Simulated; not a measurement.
# Li16Te8, r2SCAN: a self-consistent calculation at fixed positions

Program: an electronic-structure code (development build), plane waves with its own PAW datasets. The cell is a slab in vacuum. It was generated, and needn't be a real material.

## Input

Lengths are in Å, energies in eV and positions fractional. Keys for the starting density, mixing and convergence are left out.

```yaml
crystal:
  lattice:
    - [10.112738, 0.0, 0.0]
    - [-1.051216, -4.384556, 0.0]
    - [0.0, 0.0, 28.32262603]
  atoms:
    - { symbol: Li, position: [0.105227, 0.64179, 0.3177556] }
    - { symbol: Li, position: [0.742233, 0.972311, 0.36530443] }
    - { symbol: Li, position: [0.381618, 0.265699, 0.41640927] }
    - { symbol: Li, position: [0.007654, 0.556295, 0.46883104] }
    - { symbol: Li, position: [0.622204, 0.885127, 0.52364333] }
    - { symbol: Li, position: [0.267351, 0.217642, 0.57308468] }
    - { symbol: Li, position: [0.903217, 0.520476, 0.63346604] }
    - { symbol: Li, position: [0.531497, 0.870248, 0.66831645] }
    - { symbol: Li, position: [0.431144, 0.752775, 0.33204292] }
    - { symbol: Li, position: [0.061238, 0.090615, 0.39096496] }
    - { symbol: Li, position: [0.670969, 0.400793, 0.44154243] }
    - { symbol: Li, position: [0.315139, 0.711956, 0.49267289] }
    - { symbol: Li, position: [0.949422, 0.036809, 0.5465035] }
    - { symbol: Li, position: [0.579807, 0.356989, 0.59947148] }
    - { symbol: Li, position: [0.208831, 0.689874, 0.6509161] }
    - { symbol: Li, position: [0.849496, 0.018972, 0.69988659] }
    - { symbol: Te, position: [0.952928, 0.056158, 0.30011342] }
    - { symbol: Te, position: [0.569218, 0.329246, 0.35326296] }
    - { symbol: Te, position: [0.204366, 0.652903, 0.40436856] }
    - { symbol: Te, position: [0.844204, 0.011277, 0.44952462] }
    - { symbol: Te, position: [0.481594, 0.287593, 0.51048684] }
    - { symbol: Te, position: [0.106851, 0.651183, 0.55882673] }
    - { symbol: Te, position: [0.730422, 0.960129, 0.60650816] }
    - { symbol: Te, position: [0.376107, 0.287712, 0.65596458] }
kpoints:
  mp_grid: { grid: [2, 4, 1], shift: [0.0, 0.5, 0.0] }
magnetization:
  spin_polarized: false
scf:
  occupations: { method: fermi_dirac, width: 0.0128 }
  lower_state_search: "off"
hamiltonian:
  pseudopotentials: { kind: paw }
  xc: r2scan
efield:
  axis: 3
  dipole_correction: true
basis:
  ecutwfc: 500
```

## Result

- Free energy: -59262.4835 eV per cell, -2469.2701 eV per atom (its zero depends on the PAW datasets)
- Energy extrapolated to zero smearing: -59262.4821 eV per cell
- Valence electrons: 176
- k-points at the start of the run: 4
- Spin: not polarised

Electrons near each atom are the smooth valence density's integral over a sphere (radii in Å: Li 1.40, Te 1.40). The spheres may overlap, only waves up to 11 Å⁻¹ are summed, and the values aren't ionic charges.

| Atom | Electrons |
|---|---|
| Li 1 | 2.61 |
| Li 2 | 2.72 |
| Li 3 | 2.71 |
| Li 4 | 2.72 |
| Li 5 | 2.78 |
| Li 6 | 2.78 |
| Li 7 | 2.49 |
| Li 8 | 2.65 |
| Li 9 | 2.52 |
| Li 10 | 2.79 |
| Li 11 | 2.71 |
| Li 12 | 2.65 |
| Li 13 | 2.65 |
| Li 14 | 2.87 |
| Li 15 | 2.53 |
| Li 16 | 2.31 |
| Te 17 | 14.08 |
| Te 18 | 14.25 |
| Te 19 | 14.29 |
| Te 20 | 14.27 |
| Te 21 | 14.31 |
| Te 22 | 14.28 |
| Te 23 | 14.29 |
| Te 24 | 14.27 |

Long-wave Fourier components of the smooth valence density, as its integral over the cell times exp(-iG·r), in electrons:

| h k l | d, Å | Re | Im |
|---|---|---|---|
| 0 0 1 | 28.323 | -130 | -10.2 |
| 0 0 2 | 14.161 | 34.9 | 4.75 |
| 1 0 0 | 9.834 | -2.19 | 1.88 |
| 0 0 3 | 9.441 | 29.1 | 8.62 |
| 1 0 1 | 9.290 | 9.47 | -14.8 |
| 1 0 -1 | 9.290 | -1.22 | 14.7 |
| 1 0 2 | 8.077 | -6.02 | 8.01 |
| 1 0 -2 | 8.077 | -0.44 | -12.4 |
| 0 0 4 | 7.081 | -30.2 | -10.5 |
| 1 0 3 | 6.811 | -10.8 | 6.33 |
| 1 0 -3 | 6.811 | -1.38 | -4.60 |
| 1 0 4 | 5.746 | 17.2 | -7.15 |
| 1 0 -4 | 5.746 | 5.15 | 11.2 |
| 0 0 5 | 5.665 | 2.06 | -1.15 |

This state isn't known to be the ground state.
